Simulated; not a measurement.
# Br6C2H2, PBE: a self-consistent calculation at fixed positions

Program: an electronic-structure code (development build), plane waves with its own PAW datasets. The cell is strained, with displaced atoms. It was generated, and needn't be a real material.

## Input

Lengths are in Å, energies in eV and positions fractional. Keys for the starting density, mixing and convergence are left out.

```yaml
crystal:
  lattice:
    - [3.276003, 5.586522, 0.13166]
    - [-3.024171, 5.441127, 0.087832]
    - [0.050496, 0.146006, 7.297888]
  atoms:
    - { symbol: Br, position: [0.69385, 0.941976, 0.001943] }
    - { symbol: Br, position: [0.056815, 0.633098, 0.500955] }
    - { symbol: Br, position: [0.368829, 0.694744, 0.998024] }
    - { symbol: Br, position: [0.310656, 0.05796, 0.503234] }
    - { symbol: Br, position: [0.947395, 0.361557, 0.001815] }
    - { symbol: Br, position: [0.63107, 0.309644, 0.498769] }
    - { symbol: C, position: [0.66357, 0.673376, 0.082547] }
    - { symbol: C, position: [0.334608, 0.336079, 0.582004] }
    - { symbol: H, position: [0.669788, 0.669785, 0.229261] }
    - { symbol: H, position: [0.329353, 0.334125, 0.730146] }
kpoints:
  mp_grid: { grid: [3, 4, 3], shift: [0.0, 0.5, 0.5] }
magnetization:
  spin_polarized: false
scf:
  occupations: { method: fermi_dirac }
  lower_state_search: "off"
hamiltonian:
  pseudopotentials: { kind: paw }
  xc: pbe
basis:
  ecutwfc: 420
```

## Result

- Free energy: -17231.9547 eV per cell, -1723.1955 eV per atom (its zero depends on the PAW datasets)
- Energy extrapolated to zero smearing: -17231.9547 eV per cell
- Valence electrons: 52
- k-points at the start of the run: 18
- Spin: not polarised

Electrons near each atom are the smooth valence density's integral over a sphere (radii in Å: Br 1.40, C 1.06, H 0.66). The spheres may overlap, only waves up to 11 Å⁻¹ are summed, and the values aren't ionic charges.

| Atom | Electrons |
|---|---|
| Br 1 | 6.26 |
| Br 2 | 6.20 |
| Br 3 | 6.13 |
| Br 4 | 6.19 |
| Br 5 | 6.15 |
| Br 6 | 6.19 |
| C 7 | 4.10 |
| C 8 | 4.12 |
| H 9 | 0.89 |
| H 10 | 0.88 |

Long-wave Fourier components of the smooth valence density, as its integral over the cell times exp(-iG·r), in electrons:

| h k l | d, Å | Re | Im |
|---|---|---|---|
| 0 0 1 | 7.293 | 0.00 | 0.03 |
| 1 0 0 | 5.575 | -5.20 | -0.11 |
| 1 1 0 | 5.506 | -5.29 | 0.02 |
| 0 1 0 | 5.361 | -4.80 | 0.03 |
| 1 0 1 | 4.497 | 4.16 | 9.62 |
| 1 1 1 | 4.480 | -3.72 | -9.82 |
| 1 0 -1 | 4.364 | -3.80 | 9.48 |
| 0 1 1 | 4.337 | 4.00 | 9.42 |
| 1 1 -1 | 4.313 | 3.59 | -9.70 |
| 0 1 -1 | 4.302 | -3.30 | 9.45 |
| 0 0 2 | 3.647 | 23.6 | -5.41 |
| 2 1 0 | 3.236 | -2.94 | 0.09 |
| 1 -1 0 | 3.147 | -2.26 | 0.31 |
| 1 2 0 | 3.110 | -2.18 | -0.25 |

This state isn't known to be the ground state.
